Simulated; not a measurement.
# TiF2Sb2Ni4C2, PBE: a self-consistent calculation at fixed positions

Program: an electronic-structure code (development build), plane waves with its own PAW datasets. The cell is a stack of two films. It was generated, and needn't be a real material.

## Input

Lengths are in Å, energies in eV and positions fractional. Keys for the starting density, mixing and convergence are left out.

```yaml
crystal:
  lattice:
    - [3.848053, 0.005206, -0.000192]
    - [1.919518, -3.34303, -0.001211]
    - [-0.000541, 0.003636, 10.858793]
  atoms:
    - { symbol: Ti, position: [0.469502, 0.160348, 0.124847], spin: 1.0 }
    - { symbol: F, position: [0.794905, 0.499937, 0.179104] }
    - { symbol: F, position: [0.108446, 0.850031, 0.063518] }
    - { symbol: Sb, position: [0.22756, 0.73006, 0.488602] }
    - { symbol: Sb, position: [0.548134, 0.065715, 0.836934] }
    - { symbol: Ni, position: [0.87304, 0.416009, 0.41444], spin: 2.0 }
    - { symbol: Ni, position: [0.205162, 0.734983, 0.752417], spin: 2.0 }
    - { symbol: Ni, position: [0.531078, 0.083431, 0.582052], spin: 2.0 }
    - { symbol: Ni, position: [0.834626, 0.430692, 0.922883], spin: 2.0 }
    - { symbol: C, position: [0.542154, 0.074467, 0.317524] }
    - { symbol: C, position: [0.866357, 0.401902, 0.659762] }
kpoints:
  mp_grid: { grid: [5, 5, 2], shift: [0.5, 0.5, 0.5] }
magnetization:
  spin_polarized: true
scf:
  occupations: { method: gaussian, width: 0.1729 }
hamiltonian:
  pseudopotentials: { kind: paw }
  xc: pbe
basis:
  ecutwfc: 420
```

## Result

- Free energy: -40938.0933 eV per cell, -3721.6448 eV per atom (its zero depends on the PAW datasets)
- Energy extrapolated to zero smearing: -40938.0547 eV per cell
- Valence electrons: 136
- k-points at the start of the run: 25
- Spin: collinear
- Total spin moment of the cell: about 0.4 μB

Electrons near each atom are the smooth valence density's integral over a sphere (radii in Å: Ti 1.40, F 0.96, Sb 1.40, Ni 1.38, C 1.06). The spheres may overlap, only waves up to 11 Å⁻¹ are summed, and the values aren't ionic charges. The spin moments are the program's own, from other spheres that don't overlap.

| Atom | Electrons | Spin moment, μB |
|---|---|---|
| Ti 1 | 10.66 | 0.38 |
| F 2 | 6.68 | 0.00 |
| F 3 | 6.68 | 0.00 |
| Sb 4 | 13.53 | 0.00 |
| Sb 5 | 13.58 | 0.00 |
| Ni 6 | 17.90 | 0.00 |
| Ni 7 | 17.92 | -0.01 |
| Ni 8 | 17.91 | -0.03 |
| Ni 9 | 17.78 | -0.04 |
| C 10 | 3.33 | -0.05 |
| C 11 | 3.30 | -0.01 |

Long-wave Fourier components of the smooth valence density, as its integral over the cell times exp(-iG·r), in electrons:

| h k l | d, Å | Re | Im |
|---|---|---|---|
| 0 0 1 | 10.859 | -7.66 | 19.4 |
| 0 0 2 | 5.429 | 12.4 | 7.13 |
| 0 0 3 | 3.620 | -22.9 | -10.1 |
| 0 1 0 | 3.346 | -4.58 | -5.06 |
| 1 0 0 | 3.340 | -3.14 | 7.92 |
| 1 1 0 | 3.332 | -3.90 | -3.67 |
| 0 1 -1 | 3.198 | 7.93 | -12.6 |
| 0 1 1 | 3.197 | -12.3 | 6.41 |
| 1 0 1 | 3.192 | 13.6 | 0.37 |
| 1 0 -1 | 3.192 | -6.64 | 13.5 |
| 1 1 -1 | 3.186 | 12.1 | -11.1 |
| 1 1 1 | 3.185 | -11.9 | 2.37 |
| 0 1 -2 | 2.849 | -7.81 | 13.1 |
| 0 1 2 | 2.847 | -1.82 | -30.9 |

This state isn't known to be the ground state.
